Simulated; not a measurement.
# Bi4La2Au2, PBE: a self-consistent calculation at fixed positions

Program: an electronic-structure code (development build), plane waves with its own PAW datasets. The cell is strained, with displaced atoms. It was generated, and needn't be a real material.

## Input

Lengths are in Å, energies in eV and positions fractional. Keys for the starting density, mixing and convergence are left out.

```yaml
crystal:
  lattice:
    - [4.576805, -0.032578, 0.011369]
    - [-0.032578, 4.531264, -0.006939]
    - [0.024436, -0.014913, 9.91553]
  atoms:
    - { symbol: Bi, position: [0.31899, 0.247258, 0.808176] }
    - { symbol: Bi, position: [0.757204, 0.792172, 0.17613] }
    - { symbol: La, position: [0.730547, 0.770265, 0.741297] }
    - { symbol: La, position: [0.297104, 0.226137, 0.21203] }
    - { symbol: Bi, position: [0.783168, 0.27292, 0.50522] }
    - { symbol: Bi, position: [0.220434, 0.824278, 0.511552] }
    - { symbol: Au, position: [0.800898, 0.228112, 0.041849] }
    - { symbol: Au, position: [0.267722, 0.848037, 0.984488] }
kpoints:
  mp_grid: { grid: [4, 4, 2], shift: [0.5, 0.0, 0.5] }
magnetization:
  spin_polarized: false
scf:
  occupations: { method: fermi_dirac }
  lower_state_search: "off"
hamiltonian:
  pseudopotentials: { kind: paw }
  xc: pbe
basis:
  ecutwfc: 420
```

## Result

- Free energy: -88386.1310 eV per cell, -11048.2664 eV per atom (its zero depends on the PAW datasets)
- Energy extrapolated to zero smearing: -88386.0936 eV per cell
- Valence electrons: 120
- k-points at the start of the run: 16
- Spin: not polarised

Electrons near each atom are the smooth valence density's integral over a sphere (radii in Å: Bi 1.40, La 1.40, Au 1.40). The spheres may overlap, only waves up to 11 Å⁻¹ are summed, and the values aren't ionic charges.

| Atom | Electrons |
|---|---|
| Bi 1 | 13.08 |
| Bi 2 | 13.20 |
| La 3 | 8.36 |
| La 4 | 8.42 |
| Bi 5 | 12.96 |
| Bi 6 | 12.96 |
| Au 7 | 18.19 |
| Au 8 | 18.06 |

Long-wave Fourier components of the smooth valence density, as its integral over the cell times exp(-iG·r), in electrons:

| h k l | d, Å | Re | Im |
|---|---|---|---|
| 0 0 1 | 9.915 | 20.6 | -0.64 |
| 0 0 2 | 4.958 | 22.7 | -13.0 |
| 1 0 0 | 4.576 | 0.43 | 0.53 |
| 0 1 0 | 4.531 | 19.2 | -4.09 |
| 1 0 1 | 4.163 | 8.65 | -6.25 |
| 1 0 -1 | 4.147 | -14.8 | 3.11 |
| 0 1 -1 | 4.126 | 7.13 | -0.29 |
| 0 1 1 | 4.116 | 10.0 | -3.94 |
| 1 0 2 | 3.371 | 28.7 | -6.73 |
| 1 0 -2 | 3.354 | -8.87 | 2.85 |
| 0 1 -2 | 3.349 | 5.51 | 1.46 |
| 0 1 2 | 3.340 | 11.8 | -2.75 |
| 0 0 3 | 3.305 | -14.7 | -6.22 |
| 1 -1 0 | 3.243 | -13.1 | -7.92 |

This state isn't known to be the ground state.
